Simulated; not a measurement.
# ZrTiAs2Te2, r2SCAN: a self-consistent calculation at fixed positions

Program: an electronic-structure code (development build), plane waves with its own PAW datasets. The cell is a crystal's, with a point defect. It was generated, and needn't be a real material.

## Input

Lengths are in Å, energies in eV and positions fractional. Keys for the starting density, mixing and convergence are left out.

```yaml
crystal:
  lattice:
    - [0.077663, 5.244729, -0.009714]
    - [3.587911, 0.052865, 0.076497]
    - [1.69583, 2.660635, -6.372504]
  atoms:
    - { symbol: Zr, position: [0.111699, 0.64382, 0.760208] }
    - { symbol: Ti, position: [0.883792, 0.362599, 0.244467] }
    - { symbol: As, position: [0.270159, 0.984668, 0.999112] }
    - { symbol: As, position: [0.758548, 0.0438, 0.991587] }
    - { symbol: Te, position: [0.29615, 0.284648, 0.411506] }
    - { symbol: Te, position: [0.724702, 0.722301, 0.599349] }
kpoints:
  mp_grid: { grid: [4, 5, 3], shift: [0.0, 0.0, 0.5] }
magnetization:
  spin_polarized: false
scf:
  occupations: { method: fermi_dirac, width: 0.1289 }
  lower_state_search: "off"
hamiltonian:
  pseudopotentials: { kind: paw }
  xc: r2scan
basis:
  ecutwfc: 500
```

## Result

- Free energy: -30422.4700 eV per cell, -5070.4117 eV per atom (its zero depends on the PAW datasets)
- Energy extrapolated to zero smearing: -30422.4342 eV per cell
- Valence electrons: 86
- k-points at the start of the run: 31
- Spin: not polarised

Electrons near each atom are the smooth valence density's integral over a sphere (radii in Å: Zr 1.40, Ti 1.40, As 1.40, Te 1.40). The spheres may overlap, only waves up to 11 Å⁻¹ are summed, and the values aren't ionic charges.

| Atom | Electrons |
|---|---|
| Zr 1 | 10.32 |
| Ti 2 | 10.84 |
| As 3 | 14.23 |
| As 4 | 14.32 |
| Te 5 | 14.29 |
| Te 6 | 14.31 |

Long-wave Fourier components of the smooth valence density, as its integral over the cell times exp(-iG·r), in electrons:

| h k l | d, Å | Re | Im |
|---|---|---|---|
| 0 0 1 | 6.402 | 4.90 | 1.08 |
| 1 0 1 | 4.860 | 2.28 | 0.46 |
| 1 0 0 | 4.844 | 7.42 | 1.12 |
| 0 1 0 | 3.490 | 7.87 | -2.53 |
| 0 1 1 | 3.414 | 1.55 | 0.24 |
| 1 0 2 | 3.317 | 4.85 | -2.88 |
| 1 0 -1 | 3.302 | 5.68 | 0.24 |
| 0 0 2 | 3.201 | 14.5 | 0.99 |
| 1 1 1 | 3.001 | 7.80 | -2.48 |
| 1 -1 0 | 2.919 | 1.36 | -1.01 |
| 0 1 -1 | 2.804 | 40.3 | -3.07 |
| 1 1 0 | 2.752 | -12.6 | -0.55 |
| 1 -1 1 | 2.694 | -17.5 | 2.47 |
| 0 1 2 | 2.689 | 39.0 | -0.95 |

This state isn't known to be the ground state.
